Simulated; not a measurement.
# Si4Ru2Pr2, r2SCAN: a self-consistent calculation at fixed positions

Program: an electronic-structure code (development build), plane waves with its own PAW datasets. The cell is strained, with displaced atoms. It was generated, and needn't be a real material.

## Input

Lengths are in Å, energies in eV and positions fractional. Keys for the starting density, mixing and convergence are left out.

```yaml
crystal:
  lattice:
    - [4.585452, 0.00815, -0.035639]
    - [0.007394, 4.107417, -0.010404]
    - [-1.868836, -0.023939, 8.079689]
  atoms:
    - { symbol: Si, position: [0.039489, 0.252029, 0.076387] }
    - { symbol: Si, position: [0.958609, 0.738777, 0.904875] }
    - { symbol: Ru, position: [0.134381, 0.272177, 0.379441], spin: 2.0 }
    - { symbol: Ru, position: [0.8918, 0.762011, 0.616], spin: -2.0 }
    - { symbol: Pr, position: [0.403685, 0.256399, 0.808842], spin: 2.0 }
    - { symbol: Pr, position: [0.581084, 0.753017, 0.208627], spin: -2.0 }
    - { symbol: Si, position: [0.661247, 0.264197, 0.494198] }
    - { symbol: Si, position: [0.347628, 0.734862, 0.50635] }
kpoints:
  mp_grid: { grid: [4, 5, 3], shift: [0.5, 0.5, 0.5] }
magnetization:
  spin_polarized: true
scf:
  occupations: { method: gaussian, width: 0.0902 }
hamiltonian:
  pseudopotentials: { kind: paw }
  xc: r2scan
basis:
  ecutwfc: 500
```

## Result

- Free energy: -28241.5631 eV per cell, -3530.1954 eV per atom (its zero depends on the PAW datasets)
- Energy extrapolated to zero smearing: -28241.5545 eV per cell
- Valence electrons: 74
- k-points at the start of the run: 30
- Spin: collinear
- Total spin moment of the cell: about 0.0 μB

Electrons near each atom are the smooth valence density's integral over a sphere (radii in Å: Si 1.40, Ru 1.40, Pr 1.40). The spheres may overlap, only waves up to 11 Å⁻¹ are summed, and the values aren't ionic charges. The spin moments are the program's own, from other spheres that don't overlap.

| Atom | Electrons | Spin moment, μB |
|---|---|---|
| Si 1 | 3.47 | 0.01 |
| Si 2 | 3.54 | 0.00 |
| Ru 3 | 15.44 | 0.03 |
| Ru 4 | 15.46 | -0.02 |
| Pr 5 | 10.43 | 2.09 |
| Pr 6 | 10.43 | -2.07 |
| Si 7 | 3.88 | 0.00 |
| Si 8 | 3.94 | 0.00 |

Long-wave Fourier components of the smooth valence density, as its integral over the cell times exp(-iG·r), in electrons:

| h k l | d, Å | Re | Im |
|---|---|---|---|
| 0 0 1 | 8.065 | -15.9 | -0.35 |
| 1 0 0 | 4.460 | 5.65 | -2.13 |
| 1 0 -1 | 4.356 | -7.79 | -1.48 |
| 0 1 0 | 4.107 | -1.53 | 0.08 |
| 0 0 2 | 4.032 | -4.85 | 1.69 |
| 0 1 -1 | 3.667 | 4.29 | -2.36 |
| 0 1 1 | 3.653 | -3.01 | 0.07 |
| 1 0 1 | 3.567 | -14.7 | 1.60 |
| 1 0 -2 | 3.412 | -8.08 | 2.12 |
| 1 1 0 | 3.025 | -18.3 | 2.49 |
| 1 -1 0 | 3.018 | 17.8 | 0.87 |
| 1 1 -1 | 2.996 | 24.8 | -3.40 |
| 1 -1 -1 | 2.981 | -25.2 | -1.13 |
| 0 1 -2 | 2.885 | -23.2 | 1.88 |

This state isn't known to be the ground state. An open f shell has many self-consistent states, and a run often ends in a higher one.
